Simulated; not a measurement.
# InLu3N, a composed functional: a self-consistent calculation at fixed positions

Program: an electronic-structure code (development build), plane waves with its own PAW datasets. The cell is strained, with displaced atoms. It was generated, and needn't be a real material.

## Input

Lengths are in Å, energies in eV and positions fractional. Keys for the starting density, mixing and convergence are left out.

```yaml
crystal:
  lattice:
    - [4.751544, -0.06348, -0.109718]
    - [-0.06348, 4.821122, 0.039178]
    - [-0.109718, 0.039178, 4.717437]
  atoms:
    - { symbol: In, position: [0.988757, 0.999743, 0.9879] }
    - { symbol: Lu, position: [0.502983, 0.492674, 0.993785] }
    - { symbol: Lu, position: [0.009603, 0.514788, 0.478186] }
    - { symbol: Lu, position: [0.481649, 0.007118, 0.509613] }
    - { symbol: "N", position: [0.499261, 0.481678, 0.507778] }
kpoints:
  mp_grid: { grid: [4, 4, 4], shift: [0.0, 0.0, 0.0] }
magnetization:
  spin_polarized: false
scf:
  occupations: { method: fermi_dirac }
  lower_state_search: "off"
hamiltonian:
  pseudopotentials: { kind: paw }
  xc:
    exchange: { pbe: { weight: 1.0, kappa: 0.707, mu: 0.1739 } }
    correlation: pbesol
basis:
  ecutwfc: 420
```

## Result

- Free energy: -49998.1179 eV per cell, -9999.6236 eV per atom (its zero depends on the PAW datasets)
- Energy extrapolated to zero smearing: -49998.0856 eV per cell
- Valence electrons: 93
- k-points at the start of the run: 36
- Spin: not polarised

Electrons near each atom are the smooth valence density's integral over a sphere (radii in Å: In 1.40, Lu 1.40, N 1.02). The spheres may overlap, only waves up to 11 Å⁻¹ are summed, and the values aren't ionic charges.

| Atom | Electrons |
|---|---|
| In 1 | 11.55 |
| Lu 2 | 22.96 |
| Lu 3 | 22.94 |
| Lu 4 | 22.94 |
| N 5 | 4.85 |

Long-wave Fourier components of the smooth valence density, as its integral over the cell times exp(-iG·r), in electrons:

| h k l | d, Å | Re | Im |
|---|---|---|---|
| 0 1 0 | 4.819 | -15.0 | -0.44 |
| 1 0 0 | 4.747 | -15.0 | -2.59 |
| 0 0 1 | 4.713 | -14.8 | 0.21 |
| 1 -1 0 | 3.426 | -5.99 | -4.58 |
| 1 0 -1 | 3.424 | -6.07 | 8.08 |
| 0 1 1 | 3.396 | -6.05 | 2.08 |
| 0 1 -1 | 3.344 | -6.71 | -4.56 |
| 1 1 0 | 3.339 | -5.94 | 3.05 |
| 1 0 1 | 3.270 | -6.23 | 0.27 |
| 1 -1 -1 | 2.832 | 53.0 | 0.34 |
| 1 1 -1 | 2.753 | 51.8 | -3.31 |
| 1 -1 1 | 2.715 | 51.7 | 5.42 |
| 1 1 1 | 2.697 | 51.7 | 1.74 |
| 0 2 0 | 2.410 | 52.8 | -2.02 |

This state isn't known to be the ground state.
